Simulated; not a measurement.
# KAs2Li, PBEsol: a self-consistent calculation at fixed positions

Program: an electronic-structure code (development build), plane waves with its own PAW datasets. The cell is a known structure type with other elements put in, at an estimated volume, with no exact symmetry. It was generated, and needn't be a real material.

## Input

Lengths are in Å, energies in eV and positions fractional. Keys for the starting density, mixing and convergence are left out.

```yaml
crystal:
  lattice:
    - [-0.07435164, 3.40805223, 3.38552357]
    - [3.46795421, -0.06949636, 3.38066829]
    - [3.59626652, 3.53151027, -0.19780867]
  atoms:
    - { symbol: K, position: [0.448943, 0.480709, 0.525108] }
    - { symbol: As, position: [0.292807, 0.270114, 0.191976] }
    - { symbol: As, position: [0.703591, 0.765435, 0.78519] }
    - { symbol: Li, position: [0.953215, 0.980821, 0.98067] }
kpoints:
  mp_grid: { grid: [5, 5, 4], shift: [0.0, 0.5, 0.5] }
magnetization:
  spin_polarized: false
scf:
  occupations: { method: fermi_dirac }
hamiltonian:
  pseudopotentials: { kind: paw }
  xc: pbesol
basis:
  ecutwfc: 420
```

## Result

- Free energy: -11344.6765 eV per cell, -2836.1691 eV per atom (its zero depends on the PAW datasets)
- Energy extrapolated to zero smearing: -11344.6418 eV per cell
- Valence electrons: 42
- k-points at the start of the run: 50
- Spin: not polarised

Electrons near each atom are the smooth valence density's integral over a sphere (radii in Å: K 1.40, As 1.40, Li 1.40). The spheres may overlap, only waves up to 11 Å⁻¹ are summed, and the values aren't ionic charges.

| Atom | Electrons |
|---|---|
| K 1 | 8.04 |
| As 2 | 13.76 |
| As 3 | 13.77 |
| Li 4 | 2.61 |

Long-wave Fourier components of the smooth valence density, as its integral over the cell times exp(-iG·r), in electrons:

| h k l | d, Å | Re | Im |
|---|---|---|---|
| 0 0 1 | 4.236 | 2.70 | 1.79 |
| 1 0 0 | 4.040 | -10.5 | -1.41 |
| 0 1 0 | 4.037 | -4.46 | -0.46 |
| 1 1 1 | 3.928 | -4.07 | -0.63 |
| 0 1 1 | 3.565 | -13.6 | 1.13 |
| 1 0 1 | 3.500 | -14.4 | -0.08 |
| 1 1 0 | 3.474 | -13.9 | 5.35 |
| 1 0 -1 | 2.562 | 20.4 | 1.35 |
| 0 1 -1 | 2.536 | 22.3 | -1.93 |
| 1 1 2 | 2.514 | 22.2 | 2.26 |
| 1 -1 0 | 2.482 | 22.2 | 3.15 |
| 1 2 1 | 2.420 | 21.8 | 0.17 |
| 2 1 1 | 2.401 | 20.5 | 3.14 |
| 0 1 2 | 2.195 | -10.4 | 0.94 |

This state isn't known to be the ground state.
